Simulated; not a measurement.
# S2CuTi, r2SCAN: a self-consistent calculation at fixed positions

Program: an electronic-structure code (development build), plane waves with its own PAW datasets. The cell is a known structure type with other elements put in, at an estimated volume. It was generated, and needn't be a real material.

## Input

Lengths are in Å, energies in eV and positions fractional. Keys for the starting density, mixing and convergence are left out.

```yaml
crystal:
  lattice:
    - [1.7814935, 3.08563657, 0.0]
    - [-1.7814935, 3.08563657, 0.0]
    - [0.0, -2.05708767, 6.37354041]
  atoms:
    - { symbol: S, position: [0.735, 0.735, 0.205] }
    - { symbol: S, position: [0.2579, 0.2579, 0.7737] }
    - { symbol: Cu, position: [0.8517, 0.8517, 0.5551] }
    - { symbol: Ti, position: [0.0, 0.0, 0.0] }
kpoints:
  mp_grid: { grid: [6, 6, 3], shift: [0.0, 0.0, 0.0] }
magnetization:
  spin_polarized: false
scf:
  occupations: { method: gaussian, width: 0.0683 }
  lower_state_search: "off"
hamiltonian:
  pseudopotentials: { kind: paw }
  xc: r2scan
basis:
  ecutwfc: 500
```

## Result

- Free energy: -10951.4970 eV per cell, -2737.8743 eV per atom (its zero depends on the PAW datasets)
- Energy extrapolated to zero smearing: -10951.4925 eV per cell
- Valence electrons: 43
- k-points at the start of the run: 34
- Spin: not polarised

Electrons near each atom are the smooth valence density's integral over a sphere (radii in Å: S 1.32, Cu 1.40, Ti 1.40). The spheres may overlap, only waves up to 11 Å⁻¹ are summed, and the values aren't ionic charges.

| Atom | Electrons |
|---|---|
| S 1 | 5.54 |
| S 2 | 5.52 |
| Cu 3 | 18.50 |
| Ti 4 | 10.95 |

Long-wave Fourier components of the smooth valence density, as its integral over the cell times exp(-iG·r), in electrons:

| h k l | d, Å | Re | Im |
|---|---|---|---|
| 0 0 1 | 6.373 | -4.11 | 6.12 |
| 0 0 2 | 3.187 | 13.8 | -10.2 |
| 0 1 0 | 3.046 | 15.7 | 11.8 |
| 1 0 0 | 3.046 | 15.7 | 11.8 |
| 1 1 -1 | 3.046 | 15.7 | -11.8 |
| 0 1 -1 | 2.937 | -2.07 | -13.6 |
| 1 0 -1 | 2.937 | -2.07 | -13.6 |
| 1 1 0 | 2.937 | -2.07 | 13.6 |
| 0 1 1 | 2.592 | -1.21 | -7.15 |
| 1 0 1 | 2.592 | -1.21 | -7.15 |
| 1 1 -2 | 2.592 | -1.21 | 7.15 |
| 0 1 -2 | 2.401 | 4.05 | 13.1 |
| 1 0 -2 | 2.401 | 4.05 | 13.1 |
| 1 1 1 | 2.401 | 4.06 | -13.1 |

This state isn't known to be the ground state.
